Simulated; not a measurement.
# ScSi2, PBE: a self-consistent calculation at fixed positions

Program: an electronic-structure code (development build), plane waves with its own PAW datasets. The cell is strained, with displaced atoms. It was generated, and needn't be a real material.

## Input

Lengths are in Å, energies in eV and positions fractional. Keys for the starting density, mixing and convergence are left out.

```yaml
crystal:
  lattice:
    - [3.673094, 0.010861, -0.027108]
    - [-1.827141, 3.162452, 0.007421]
    - [-0.028715, -0.007502, 3.888168]
  atoms:
    - { symbol: Sc, position: [0.065222, 0.989982, 0.040647] }
    - { symbol: Si, position: [0.39607, 0.700247, 0.444731] }
    - { symbol: Si, position: [0.680063, 0.363611, 0.48873] }
kpoints:
  mp_grid: { grid: [6, 6, 5], shift: [0.0, 0.5, 0.0] }
magnetization:
  spin_polarized: false
scf:
  occupations: { method: gaussian, width: 0.0123 }
  lower_state_search: "off"
hamiltonian:
  pseudopotentials: { kind: paw }
  xc: pbe
basis:
  ecutwfc: 420
```

## Result

- Free energy: -3406.8105 eV per cell, -1135.6035 eV per atom (its zero depends on the PAW datasets)
- Energy extrapolated to zero smearing: -3406.8105 eV per cell
- Valence electrons: 19
- k-points at the start of the run: 90
- Spin: not polarised

Electrons near each atom are the smooth valence density's integral over a sphere (radii in Å: Sc 1.40, Si 1.40). The spheres may overlap, only waves up to 11 Å⁻¹ are summed, and the values aren't ionic charges.

| Atom | Electrons |
|---|---|
| Sc 1 | 9.84 |
| Si 2 | 4.32 |
| Si 3 | 4.29 |

Long-wave Fourier components of the smooth valence density, as its integral over the cell times exp(-iG·r), in electrons:

| h k l | d, Å | Re | Im |
|---|---|---|---|
| 0 0 1 | 3.888 | 3.69 | -2.80 |
| 1 0 0 | 3.186 | 4.47 | -2.28 |
| 1 -1 0 | 3.169 | 5.00 | -3.04 |
| 0 1 0 | 3.168 | 5.38 | 0.70 |
| 1 0 -1 | 2.482 | 6.04 | -1.17 |
| 1 -1 -1 | 2.470 | 5.35 | -1.17 |
| 0 1 -1 | 2.460 | 5.31 | 1.50 |
| 0 1 1 | 2.451 | 5.77 | -1.02 |
| 1 0 1 | 2.446 | 4.64 | -3.23 |
| 1 -1 1 | 2.444 | 4.28 | -3.38 |
| 0 0 2 | 1.944 | 3.44 | -1.80 |
| 2 -1 0 | 1.836 | 2.07 | -2.70 |
| 1 1 0 | 1.835 | 3.18 | -1.13 |
| 1 -2 0 | 1.826 | 2.79 | -1.86 |

This state isn't known to be the ground state.
